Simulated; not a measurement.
# Hf2Ge2Te8Sn, r2SCAN: a self-consistent calculation at fixed positions

Program: an electronic-structure code (development build), plane waves with its own PAW datasets. The cell is a crystal's, with a point defect. It was generated, and needn't be a real material.

## Input

Lengths are in Å, energies in eV and positions fractional. Keys for the starting density, mixing and convergence are left out.

```yaml
crystal:
  lattice:
    - [4.074807, 0.006993, 0.026995]
    - [2.023388, -8.171503, -0.087572]
    - [-0.074436, -0.139039, -11.274545]
  atoms:
    - { symbol: Hf, position: [0.567412, 0.76226, 0.762514] }
    - { symbol: Hf, position: [0.334545, 0.325688, 0.258799] }
    - { symbol: Ge, position: [0.182307, 0.550917, 0.452434] }
    - { symbol: Ge, position: [0.737483, 0.46699, 0.959903] }
    - { symbol: Te, position: [0.000645, 0.956921, 0.738064] }
    - { symbol: Te, position: [0.943997, 0.050675, 0.244177] }
    - { symbol: Te, position: [0.129308, 0.752343, 0.935958] }
    - { symbol: Te, position: [0.859921, 0.209346, 0.480676] }
    - { symbol: Te, position: [0.302724, 0.428222, 0.70222] }
    - { symbol: Te, position: [0.806582, 0.547101, 0.198572] }
    - { symbol: Te, position: [0.454613, 0.196704, 0.000892] }
    - { symbol: Te, position: [0.620096, 0.781227, 0.507288] }
    - { symbol: Sn, position: [0.540904, 0.855228, 0.118326] }
kpoints:
  mp_grid: { grid: [5, 3, 2], shift: [0.5, 0.0, 0.5] }
magnetization:
  spin_polarized: false
scf:
  occupations: { method: fermi_dirac }
  lower_state_search: "off"
hamiltonian:
  pseudopotentials: { kind: paw }
  xc: r2scan
basis:
  ecutwfc: 500
```

## Result

- Free energy: -102069.1873 eV per cell, -7851.4759 eV per atom (its zero depends on the PAW datasets)
- Energy extrapolated to zero smearing: -102069.0914 eV per cell
- Valence electrons: 222
- k-points at the start of the run: 15
- Spin: not polarised

Electrons near each atom are the smooth valence density's integral over a sphere (radii in Å: Hf 1.40, Ge 1.40, Te 1.40, Sn 1.40). The spheres may overlap, only waves up to 11 Å⁻¹ are summed, and the values aren't ionic charges.

| Atom | Electrons |
|---|---|
| Hf 1 | 24.15 |
| Hf 2 | 23.85 |
| Ge 3 | 12.64 |
| Ge 4 | 12.60 |
| Te 5 | 14.40 |
| Te 6 | 14.15 |
| Te 7 | 14.35 |
| Te 8 | 13.96 |
| Te 9 | 13.98 |
| Te 10 | 14.37 |
| Te 11 | 14.07 |
| Te 12 | 14.10 |
| Sn 13 | 12.26 |

Long-wave Fourier components of the smooth valence density, as its integral over the cell times exp(-iG·r), in electrons:

| h k l | d, Å | Re | Im |
|---|---|---|---|
| 0 0 1 | 11.271 | 9.13 | -4.74 |
| 0 1 0 | 8.173 | -14.3 | 12.2 |
| 0 1 1 | 6.696 | -38.9 | 14.1 |
| 0 1 -1 | 6.540 | 45.2 | -2.77 |
| 0 0 2 | 5.636 | -22.3 | 0.18 |
| 0 1 2 | 4.694 | -5.05 | -8.66 |
| 0 1 -2 | 4.587 | -6.08 | 6.51 |
| 0 2 0 | 4.087 | -20.8 | 20.9 |
| 1 0 0 | 3.957 | -16.1 | 3.21 |
| 1 1 0 | 3.951 | -9.32 | 5.00 |
| 0 2 1 | 3.873 | -11.5 | -6.17 |
| 0 2 -1 | 3.812 | 11.4 | 17.6 |
| 0 0 3 | 3.757 | -11.6 | -1.24 |
| 1 0 -1 | 3.755 | -12.2 | 10.8 |

This state isn't known to be the ground state.
